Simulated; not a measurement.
# LuTl3Ag4O2, PBEsol: a self-consistent calculation at fixed positions

Program: an electronic-structure code (development build), plane waves with its own PAW datasets. The cell is a stack of two films. It was generated, and needn't be a real material.

## Input

Lengths are in Å, energies in eV and positions fractional. Keys for the starting density, mixing and convergence are left out.

```yaml
crystal:
  lattice:
    - [4.604516, 0.010327, 0.002439]
    - [0.010327, 4.722886, 0.014982]
    - [0.005233, 0.032139, 10.025511]
  atoms:
    - { symbol: Lu, position: [0.797746, 0.946716, 0.334585] }
    - { symbol: Tl, position: [0.296743, 0.446998, 0.342844] }
    - { symbol: Tl, position: [0.79046, 0.437449, 0.113989] }
    - { symbol: Tl, position: [0.291198, 0.9493, 0.113164] }
    - { symbol: Ag, position: [0.782786, 0.683195, 0.669537] }
    - { symbol: Ag, position: [0.782431, 0.184466, 0.906323] }
    - { symbol: Ag, position: [0.285033, 0.191736, 0.668455] }
    - { symbol: Ag, position: [0.287657, 0.690665, 0.906666] }
    - { symbol: O, position: [0.531358, 0.435753, 0.549103] }
    - { symbol: O, position: [0.031144, 0.933017, 0.786504] }
kpoints:
  mp_grid: { grid: [4, 4, 2], shift: [0.5, 0.5, 0.5] }
magnetization:
  spin_polarized: false
scf:
  occupations: { method: fermi_dirac }
  lower_state_search: "off"
hamiltonian:
  pseudopotentials: { kind: paw }
  xc: pbesol
basis:
  ecutwfc: 420
```

## Result

- Free energy: -79702.7003 eV per cell, -7970.2700 eV per atom (its zero depends on the PAW datasets)
- Energy extrapolated to zero smearing: -79702.6410 eV per cell
- Valence electrons: 152
- k-points at the start of the run: 16
- Spin: not polarised

Electrons near each atom are the smooth valence density's integral over a sphere (radii in Å: Lu 1.40, Tl 1.40, Ag 1.40, O 0.95). The spheres may overlap, only waves up to 11 Å⁻¹ are summed, and the values aren't ionic charges.

| Atom | Electrons |
|---|---|
| Lu 1 | 22.69 |
| Tl 2 | 11.34 |
| Tl 3 | 11.47 |
| Tl 4 | 11.46 |
| Ag 5 | 18.16 |
| Ag 6 | 18.23 |
| Ag 7 | 18.16 |
| Ag 8 | 18.22 |
| O 9 | 5.55 |
| O 10 | 5.67 |

Long-wave Fourier components of the smooth valence density, as its integral over the cell times exp(-iG·r), in electrons:

| h k l | d, Å | Re | Im |
|---|---|---|---|
| 0 0 1 | 10.025 | 7.93 | 12.9 |
| 0 0 2 | 5.013 | -16.3 | 9.29 |
| 0 1 0 | 4.723 | 10.3 | 2.88 |
| 1 0 0 | 4.604 | 2.47 | 10.6 |
| 0 1 1 | 4.283 | 3.32 | -5.68 |
| 0 1 -1 | 4.262 | 0.44 | 7.15 |
| 1 0 1 | 4.186 | 13.8 | -5.80 |
| 1 0 -1 | 4.183 | -5.54 | -5.86 |
| 0 1 2 | 3.448 | -18.3 | 8.38 |
| 0 1 -2 | 3.426 | -6.55 | -18.6 |
| 1 0 2 | 3.393 | -17.4 | 2.92 |
| 1 0 -2 | 3.389 | -2.35 | -11.4 |
| 0 0 3 | 3.342 | 33.7 | 11.2 |
| 1 1 0 | 3.304 | 9.78 | 12.2 |

This state isn't known to be the ground state.
